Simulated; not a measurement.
# Er2N2, r2SCAN: a self-consistent calculation at fixed positions

Program: an electronic-structure code (development build), plane waves with its own PAW datasets. The cell is a known structure type with other elements put in, at an estimated volume. It was generated, and needn't be a real material.

## Input

Lengths are in Å, energies in eV and positions fractional. Keys for the starting density, mixing and convergence are left out.

```yaml
crystal:
  lattice:
    - [2.410571, 2.410571, 4.821142]
    - [4.821142, 2.410571, 2.410571]
    - [2.410571, 4.821142, 2.410571]
  atoms:
    - { symbol: Er, position: [0.0, 0.0, 0.0], spin: 3.0 }
    - { symbol: Er, position: [0.5, 0.5, 0.5], spin: -3.0 }
    - { symbol: "N", position: [0.25, 0.25, 0.25] }
    - { symbol: "N", position: [0.75, 0.75, 0.75] }
kpoints:
  mp_grid: { grid: [6, 6, 6], shift: [0.5, 0.5, 0.5] }
magnetization:
  spin_polarized: true
scf:
  occupations: { method: fermi_dirac }
hamiltonian:
  pseudopotentials: { kind: paw }
  xc: r2scan
basis:
  ecutwfc: 500
```

## Result

- Free energy: -24976.7470 eV per cell, -6244.1868 eV per atom (its zero depends on the PAW datasets)
- Energy extrapolated to zero smearing: -24976.7458 eV per cell
- Valence electrons: 54
- k-points at the start of the run: 28
- Spin: collinear
- Total spin moment of the cell: about 0.0 μB

Electrons near each atom are the smooth valence density's integral over a sphere (radii in Å: Er 1.40, N 1.02). The spheres may overlap, only waves up to 11 Å⁻¹ are summed, and the values aren't ionic charges. The spin moments are the program's own, from other spheres that don't overlap.

| Atom | Electrons | Spin moment, μB |
|---|---|---|
| Er 1 | 20.02 | 2.96 |
| Er 2 | 20.02 | -2.96 |
| N 3 | 4.90 | 0.00 |
| N 4 | 4.90 | 0.00 |

Long-wave Fourier components of the smooth valence density, as its integral over the cell times exp(-iG·r), in electrons:

| h k l | d, Å | Re | Im |
|---|---|---|---|
| 0 1 1 | 2.784 | 20.7 | 0.00 |
| 1 0 1 | 2.784 | 20.7 | 0.00 |
| 1 1 0 | 2.784 | 20.7 | 0.00 |
| 2 2 2 | 2.784 | 20.7 | 0.00 |
| 1 2 1 | 2.411 | 30.1 | 0.00 |
| 2 1 1 | 2.411 | 30.1 | 0.00 |
| 1 1 2 | 2.411 | 30.1 | 0.00 |
| 3 3 2 | 1.704 | 19.1 | 0.00 |
| 0 1 -1 | 1.704 | 19.1 | 0.00 |
| 1 0 -1 | 1.704 | 19.1 | 0.00 |
| 1 -1 0 | 1.704 | 19.1 | 0.00 |
| 3 2 3 | 1.704 | 19.1 | 0.00 |
| 2 3 3 | 1.704 | 19.1 | 0.00 |
| 0 2 0 | 1.454 | 10.7 | 0.00 |

This state isn't known to be the ground state. An open f shell has many self-consistent states, and a run often ends in a higher one.
